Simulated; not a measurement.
# RuSc2Ag6, PBE: a self-consistent calculation at fixed positions

Program: an electronic-structure code (development build), plane waves with its own PAW datasets. The cell is disordered. It was generated, and needn't be a real material.

## Input

Lengths are in Å, energies in eV and positions fractional. Keys for the starting density, mixing and convergence are left out.

```yaml
crystal:
  lattice:
    - [5.404369, -0.820565, -0.690033]
    - [0.499194, 5.561511, -0.627938]
    - [0.501963, -0.620086, 6.017956]
  atoms:
    - { symbol: Ru, position: [0.971634, 0.536458, 0.420147] }
    - { symbol: Sc, position: [0.819531, 0.913936, 0.99934] }
    - { symbol: Sc, position: [0.402891, 0.338526, 0.218775] }
    - { symbol: Ag, position: [0.562548, 0.781881, 0.489567] }
    - { symbol: Ag, position: [0.939655, 0.405863, 0.975162] }
    - { symbol: Ag, position: [0.133894, 0.982423, 0.389006] }
    - { symbol: Ag, position: [0.310623, 0.523513, 0.741093] }
    - { symbol: Ag, position: [0.674601, 0.249244, 0.597111] }
    - { symbol: Ag, position: [0.280695, 0.006281, 0.816714] }
kpoints:
  mp_grid: { grid: [4, 4, 3], shift: [0.0, 0.5, 0.0] }
magnetization:
  spin_polarized: false
scf:
  occupations: { method: fermi_dirac }
  lower_state_search: "off"
hamiltonian:
  pseudopotentials: { kind: paw }
  xc: pbe
basis:
  ecutwfc: 420
```

## Result

- Free energy: -55690.8504 eV per cell, -6187.8723 eV per atom (its zero depends on the PAW datasets)
- Energy extrapolated to zero smearing: -55690.7345 eV per cell
- Valence electrons: 152
- k-points at the start of the run: 24
- Spin: not polarised

Electrons near each atom are the smooth valence density's integral over a sphere (radii in Å: Ru 1.40, Sc 1.40, Ag 1.40). The spheres may overlap, only waves up to 11 Å⁻¹ are summed, and the values aren't ionic charges.

| Atom | Electrons |
|---|---|
| Ru 1 | 14.95 |
| Sc 2 | 9.29 |
| Sc 3 | 9.44 |
| Ag 4 | 18.20 |
| Ag 5 | 18.18 |
| Ag 6 | 18.11 |
| Ag 7 | 18.18 |
| Ag 8 | 18.19 |
| Ag 9 | 18.16 |

Long-wave Fourier components of the smooth valence density, as its integral over the cell times exp(-iG·r), in electrons:

| h k l | d, Å | Re | Im |
|---|---|---|---|
| 0 0 1 | 5.938 | -22.4 | 17.0 |
| 1 0 0 | 5.500 | 4.16 | -11.5 |
| 0 1 0 | 5.492 | -4.12 | -5.93 |
| 0 1 -1 | 4.524 | -8.93 | -9.38 |
| 1 0 -1 | 4.114 | 7.77 | 11.4 |
| 1 -1 0 | 3.994 | -12.8 | -4.83 |
| 1 0 1 | 3.960 | 24.8 | -18.5 |
| 1 1 0 | 3.787 | -1.27 | -13.3 |
| 0 1 1 | 3.672 | 1.21 | -14.5 |
| 1 -1 1 | 3.519 | -6.38 | -11.0 |
| 1 1 -1 | 3.469 | -9.77 | -5.76 |
| 1 -1 -1 | 3.141 | 10.6 | 17.3 |
| 1 1 1 | 2.974 | -11.3 | 11.5 |
| 0 0 2 | 2.969 | 15.5 | 19.7 |

This state isn't known to be the ground state.
